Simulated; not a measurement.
# Zn4Zr2, a composed functional: a self-consistent calculation at fixed positions

Program: an electronic-structure code (development build), plane waves with its own PAW datasets. The cell is a known structure type with other elements put in, at an estimated volume. It was generated, and needn't be a real material.

## Input

Lengths are in Å, energies in eV and positions fractional. Keys for the starting density, mixing and convergence are left out.

```yaml
crystal:
  lattice:
    - [-2.109043, 3.3254, 3.591035]
    - [4.218086, 0.0, 0.0]
    - [2.109043, 3.3254, -3.591035]
  atoms:
    - { symbol: Zn, position: [0.197, 0.162, 0.873] }
    - { symbol: Zn, position: [0.627, 0.162, 0.303] }
    - { symbol: Zn, position: [0.803, 0.838, 0.127] }
    - { symbol: Zn, position: [0.373, 0.838, 0.697] }
    - { symbol: Zr, position: [0.782, 0.532, 0.718] }
    - { symbol: Zr, position: [0.218, 0.468, 0.282] }
kpoints:
  mp_grid: { grid: [4, 5, 4], shift: [0.5, 0.5, 0.5] }
magnetization:
  spin_polarized: false
scf:
  occupations: { method: fermi_dirac, width: 0.1343 }
  lower_state_search: "off"
hamiltonian:
  pseudopotentials: { kind: paw }
  xc: { exchange: { b88: 0.51, rpw86: 0.49 }, correlation: lyp }
basis:
  ecutwfc: 420
```

## Result

- Free energy: -21772.1485 eV per cell, -3628.6914 eV per atom (its zero depends on the PAW datasets)
- Energy extrapolated to zero smearing: -21772.0093 eV per cell
- Valence electrons: 72
- k-points at the start of the run: 26
- Spin: not polarised

Electrons near each atom are the smooth valence density's integral over a sphere (radii in Å: Zn 1.40, Zr 1.40). The spheres may overlap, only waves up to 11 Å⁻¹ are summed, and the values aren't ionic charges.

| Atom | Electrons |
|---|---|
| Zn 1 | 11.64 |
| Zn 2 | 11.64 |
| Zn 3 | 11.64 |
| Zn 4 | 11.64 |
| Zr 5 | 9.89 |
| Zr 6 | 9.89 |

Long-wave Fourier components of the smooth valence density, as the integral over the cell of the density times exp(-iG·r), in electrons:

| h k l | d, Å | Re | Im |
|---|---|---|---|
| 0 0 1 | 4.880 | 4.10 | 0.00 |
| 1 0 0 | 4.880 | -4.10 | 0.00 |
| 0 1 0 | 3.637 | 5.46 | 0.00 |
| 1 -1 -1 | 3.637 | 5.46 | 0.00 |
| 1 0 -1 | 3.591 | -3.49 | 0.00 |
| 1 0 1 | 3.325 | 19.3 | 0.00 |
| 0 1 -1 | 2.529 | 9.61 | 0.00 |
| 1 1 0 | 2.529 | -9.61 | 0.00 |
| 1 -1 -2 | 2.529 | 9.62 | 0.00 |
| 2 -1 -1 | 2.529 | -9.62 | 0.00 |
| 0 1 2 | 2.454 | 22.9 | 0.00 |
| 1 1 1 | 2.454 | 22.9 | 0.00 |
| 1 -1 1 | 2.454 | 22.9 | 0.00 |
| 2 -1 0 | 2.454 | 22.9 | 0.00 |

This state isn't known to be the ground state.
